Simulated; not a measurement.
# Bi2YIO4, PBE: a self-consistent calculation at fixed positions

Program: an electronic-structure code (development build), plane waves with its own PAW datasets. The cell is strained, with displaced atoms. It was generated, and needn't be a real material.

## Input

Lengths are in Å, energies in eV and positions fractional. Keys for the starting density, mixing and convergence are left out.

```yaml
crystal:
  lattice:
    - [3.846035, 0.003229, -0.001026]
    - [0.003229, 3.836005, 0.005487]
    - [-0.002514, 0.013448, 9.420772]
  atoms:
    - { symbol: Bi, position: [0.504928, 0.476285, 0.741475] }
    - { symbol: Bi, position: [0.480551, 0.490906, 0.252347] }
    - { symbol: "Y", position: [0.002373, 0.005173, 0.007646] }
    - { symbol: I, position: [0.981238, 0.033588, 0.495341] }
    - { symbol: O, position: [0.498362, 0.98538, 0.850281] }
    - { symbol: O, position: [0.025774, 0.521143, 0.855899] }
    - { symbol: O, position: [0.547182, 0.004081, 0.145116] }
    - { symbol: O, position: [0.026057, 0.518429, 0.140937] }
kpoints:
  mp_grid: { grid: [5, 5, 2], shift: [0.0, 0.0, 0.5] }
magnetization:
  spin_polarized: false
scf:
  occupations: { method: fermi_dirac }
  lower_state_search: "off"
hamiltonian:
  pseudopotentials: { kind: paw }
  xc: pbe
basis:
  ecutwfc: 420
```

## Result

- Free energy: -38428.9321 eV per cell, -4803.6165 eV per atom (its zero depends on the PAW datasets)
- Energy extrapolated to zero smearing: -38428.9321 eV per cell
- Valence electrons: 82
- k-points at the start of the run: 25
- Spin: not polarised

Electrons near each atom are the smooth valence density's integral over a sphere (radii in Å: Bi 1.40, Y 1.40, I 1.40, O 0.95). The spheres may overlap, only waves up to 11 Å⁻¹ are summed, and the values aren't ionic charges.

| Atom | Electrons |
|---|---|
| Bi 1 | 12.85 |
| Bi 2 | 12.91 |
| Y 3 | 9.03 |
| I 4 | 15.15 |
| O 5 | 5.73 |
| O 6 | 5.72 |
| O 7 | 5.77 |
| O 8 | 5.79 |

Long-wave Fourier components of the smooth valence density, as the integral over the cell of the density times exp(-iG·r), in electrons:

| h k l | d, Å | Re | Im |
|---|---|---|---|
| 0 0 1 | 9.421 | 7.35 | -0.75 |
| 0 0 2 | 4.710 | -6.22 | -0.88 |
| 1 0 0 | 3.846 | -0.43 | 0.26 |
| 0 1 0 | 3.836 | -0.62 | -3.14 |
| 1 0 -1 | 3.561 | -4.00 | -0.75 |
| 1 0 1 | 3.560 | -4.30 | -2.52 |
| 0 1 1 | 3.556 | -4.27 | 2.75 |
| 0 1 -1 | 3.549 | -4.69 | 3.78 |
| 0 0 3 | 3.140 | -20.3 | -2.25 |
| 1 0 -2 | 2.980 | 29.9 | 1.20 |
| 0 1 2 | 2.979 | 29.4 | -0.40 |
| 1 0 2 | 2.978 | 32.5 | 2.29 |
| 0 1 -2 | 2.970 | 30.5 | -1.69 |
| 1 1 0 | 2.718 | 11.4 | 4.31 |

This state isn't known to be the ground state.
